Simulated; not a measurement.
# Cr2F10Ca2, a composed functional: a self-consistent calculation at fixed positions

Program: an electronic-structure code (development build), plane waves with its own PAW datasets. The cell is strained, with displaced atoms. It was generated, and needn't be a real material.

## Input

Lengths are in Å, energies in eV and positions fractional. Keys for the starting density, mixing and convergence are left out.

```yaml
crystal:
  lattice:
    - [4.251429, 3.20958, 0.025636]
    - [4.381092, -3.38999, -0.096405]
    - [3.201928, -0.193638, -6.959367]
  atoms:
    - { symbol: Cr, position: [0.007074, 0.993455, 0.996906] }
    - { symbol: Cr, position: [0.991865, 0.992339, 0.499349] }
    - { symbol: F, position: [0.737794, 0.803444, 0.121144] }
    - { symbol: F, position: [0.196416, 0.235141, 0.375377] }
    - { symbol: F, position: [0.25825, 0.1846, 0.896388] }
    - { symbol: F, position: [0.795325, 0.735375, 0.619807] }
    - { symbol: Ca, position: [0.538128, 0.455485, 0.747501] }
    - { symbol: Ca, position: [0.448591, 0.551344, 0.264136] }
    - { symbol: F, position: [0.726147, 0.275041, 0.037903] }
    - { symbol: F, position: [0.707511, 0.293257, 0.457909] }
    - { symbol: F, position: [0.285517, 0.716482, 0.963678] }
    - { symbol: F, position: [0.28792, 0.729742, 0.534386] }
    - { symbol: F, position: [0.907309, 0.071943, 0.740267] }
    - { symbol: F, position: [0.059065, 0.906088, 0.246342] }
kpoints:
  mp_grid: { grid: [4, 4, 3], shift: [0.0, 0.5, 0.5] }
magnetization:
  spin_polarized: false
scf:
  occupations: { method: fermi_dirac }
  lower_state_search: "off"
hamiltonian:
  pseudopotentials: { kind: paw }
  xc: { exchange: r2scan, correlation: pbe }
basis:
  ecutwfc: 500
```

## Result

- Free energy: -18520.4350 eV per cell, -1322.8882 eV per atom (its zero depends on the PAW datasets)
- Energy extrapolated to zero smearing: -18520.1819 eV per cell
- Valence electrons: 118
- k-points at the start of the run: 24
- Spin: not polarised

Electrons near each atom are the smooth valence density's integral over a sphere (radii in Å: Cr 1.40, F 0.96, Ca 1.40). The spheres may overlap, only waves up to 11 Å⁻¹ are summed, and the values aren't ionic charges.

| Atom | Electrons |
|---|---|
| Cr 1 | 14.93 |
| Cr 2 | 14.76 |
| F 3 | 6.82 |
| F 4 | 6.82 |
| F 5 | 6.84 |
| F 6 | 6.83 |
| Ca 7 | 8.52 |
| Ca 8 | 8.50 |
| F 9 | 6.77 |
| F 10 | 6.79 |
| F 11 | 6.79 |
| F 12 | 6.81 |
| F 13 | 6.79 |
| F 14 | 6.80 |

Long-wave Fourier components of the smooth valence density, as its integral over the cell times exp(-iG·r), in electrons:

| h k l | d, Å | Re | Im |
|---|---|---|---|
| 0 0 1 | 6.929 | -0.55 | -0.92 |
| 0 1 0 | 5.092 | 19.7 | 2.43 |
| 1 0 0 | 4.986 | 17.5 | 0.90 |
| 0 1 1 | 4.873 | 8.01 | -0.76 |
| 1 0 1 | 4.614 | -6.28 | -2.38 |
| 1 1 1 | 4.264 | -1.21 | 0.21 |
| 1 1 0 | 3.906 | 47.8 | 0.58 |
| 1 0 -1 | 3.648 | 1.70 | -0.81 |
| 0 1 -1 | 3.611 | 0.77 | -0.63 |
| 0 0 2 | 3.465 | 19.1 | 0.59 |
| 1 1 2 | 3.408 | 21.7 | -0.88 |
| 0 1 2 | 3.384 | 39.7 | -0.93 |
| 1 -1 0 | 3.296 | 35.9 | -1.17 |
| 1 0 2 | 3.239 | 38.7 | -2.84 |

This state isn't known to be the ground state.
